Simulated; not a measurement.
# As2CaZn2, a composed functional with spin-orbit coupling: a self-consistent calculation at fixed positions

Program: an electronic-structure code (development build), plane waves with its own PAW datasets. The cell is strained, with displaced atoms. It was generated, and needn't be a real material.

## Input

Lengths are in Å, energies in eV and positions fractional. Keys for the starting density, mixing and convergence are left out.

```yaml
crystal:
  lattice:
    - [4.151888, -0.084427, -0.063759]
    - [-2.14906, 3.568136, 0.038985]
    - [-0.107389, 0.013819, 7.202309]
  atoms:
    - { symbol: As, position: [0.30468, 0.688994, 0.273558] }
    - { symbol: As, position: [0.653955, 0.337653, 0.741974] }
    - { symbol: Ca, position: [0.993257, 0.991038, 0.988413] }
    - { symbol: Zn, position: [0.269176, 0.63747, 0.626521] }
    - { symbol: Zn, position: [0.654186, 0.337564, 0.362402] }
kpoints:
  mp_grid: { grid: [3, 3, 2], shift: [0, 0, 0] }
magnetization:
  noncollinear: true
  spin_orbit: true
scf:
  occupations: { method: fermi_dirac, width: 0.0919 }
hamiltonian:
  pseudopotentials: { kind: paw_fr }
  xc:
    exchange: pbe
    correlation: pbe
    exx: { coeff: 0.234, omega: 0.25 }
basis:
  ecutwfc: 420
```

## Result

The hybrid ran on the mesh above. Its free energy and density were then corrected to a 5×5×3 mesh, by adding the change that a PBE run showed between the two meshes.

- Free energy: -18170.9075 eV per cell, -3634.1815 eV per atom (its zero depends on the PAW datasets)
- Valence electrons: 64
- k-points at the start of the run: 10
- Spin: spinor wavefunctions, with every site's spin moment under 0.01 μB

Electrons near each atom are the smooth valence density's integral over a sphere (radii in Å: As 1.40, Ca 1.40, Zn 1.40). The spheres may overlap, only waves up to 11 Å⁻¹ are summed, and the values aren't ionic charges.

| Atom | Electrons |
|---|---|
| As 1 | 14.32 |
| As 2 | 14.31 |
| Ca 3 | 8.39 |
| Zn 4 | 11.35 |
| Zn 5 | 11.37 |

Long-wave Fourier components of the smooth valence density, as its integral over the cell times exp(-iG·r), in electrons:

| h k l | d, Å | Re | Im |
|---|---|---|---|
| 0 0 1 | 7.200 | -9.06 | 0.26 |
| 1 -1 0 | 3.640 | -16.7 | -4.61 |
| 0 0 2 | 3.600 | -17.4 | 3.00 |
| 0 1 0 | 3.524 | -14.4 | 0.37 |
| 1 0 0 | 3.512 | -10.0 | -2.57 |
| 1 -1 -1 | 3.286 | 7.80 | -2.49 |
| 1 -1 1 | 3.213 | 19.6 | 2.47 |
| 1 0 -1 | 3.187 | 17.4 | 1.70 |
| 0 1 1 | 3.169 | 21.7 | -2.23 |
| 0 1 -1 | 3.161 | 5.33 | 1.27 |
| 1 0 1 | 3.127 | 3.68 | 3.61 |
| 1 -1 -2 | 2.596 | 5.48 | 2.20 |
| 1 0 -2 | 2.545 | 24.1 | 3.14 |
| 1 -1 2 | 2.525 | 25.2 | 4.59 |

This state isn't known to be the ground state.
